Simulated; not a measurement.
# YOs2Si2, HSE06: a self-consistent calculation at fixed positions

Program: an electronic-structure code (development build), plane waves with its own PAW datasets. The cell is strained, with displaced atoms. It was generated, and needn't be a real material.

## Input

Lengths are in Å, energies in eV and positions fractional. Keys for the starting density, mixing and convergence are left out.

```yaml
crystal:
  lattice:
    - [-0.062566, 4.348563, -0.026798]
    - [4.217881, -0.062566, -0.014817]
    - [2.095018, 2.174397, -4.874487]
  atoms:
    - { symbol: "Y", position: [0.029703, 0.053397, 0.954819] }
    - { symbol: Os, position: [0.764262, 0.284945, 0.502616] }
    - { symbol: Os, position: [0.230596, 0.734477, 0.491643] }
    - { symbol: Si, position: [0.376982, 0.346195, 0.268401] }
    - { symbol: Si, position: [0.616, 0.630518, 0.715525] }
kpoints:
  mp_grid: { grid: [3, 3, 2], shift: [0, 0, 0] }
magnetization:
  spin_polarized: false
scf:
  occupations: { method: fermi_dirac, width: 0.051 }
hamiltonian:
  pseudopotentials: { kind: paw }
  xc: hse06
basis:
  ecutwfc: 420
```

## Result

The hybrid ran on the mesh above. Its free energy and density were then corrected to a 5×5×4 mesh, by adding the change that a PBE run showed between the two meshes.

- Free energy: -27898.5176 eV per cell, -5579.7035 eV per atom (its zero depends on the PAW datasets)
- Valence electrons: 51
- k-points at the start of the run: 10
- Spin: not polarised

Electrons near each atom are the smooth valence density's integral over a sphere (radii in Å: Y 1.40, Os 1.40, Si 1.40). The spheres may overlap, only waves up to 11 Å⁻¹ are summed, and the values aren't ionic charges.

| Atom | Electrons |
|---|---|
| Y 1 | 8.77 |
| Os 2 | 15.18 |
| Os 3 | 15.15 |
| Si 4 | 3.90 |
| Si 5 | 4.12 |

Long-wave Fourier components of the smooth valence density, as its integral over the cell times exp(-iG·r), in electrons:

| h k l | d, Å | Re | Im |
|---|---|---|---|
| 0 0 1 | 4.853 | -18.9 | 1.75 |
| 1 0 1 | 3.986 | 1.44 | 0.39 |
| 1 0 0 | 3.948 | 6.26 | -1.29 |
| 0 1 1 | 3.878 | 8.62 | -0.85 |
| 0 1 0 | 3.857 | 0.41 | -2.18 |
| 1 -1 0 | 3.072 | -11.1 | -0.79 |
| 1 1 1 | 2.983 | -10.2 | -0.40 |
| 1 0 2 | 2.611 | 7.95 | 1.91 |
| 1 -1 1 | 2.600 | 18.9 | 3.29 |
| 1 -1 -1 | 2.591 | 19.3 | 0.38 |
| 1 0 -1 | 2.580 | 3.72 | -1.97 |
| 0 1 2 | 2.576 | 1.75 | 1.31 |
| 0 1 -1 | 2.558 | 6.37 | -2.56 |
| 1 1 2 | 2.558 | 18.1 | -0.07 |

This state isn't known to be the ground state.
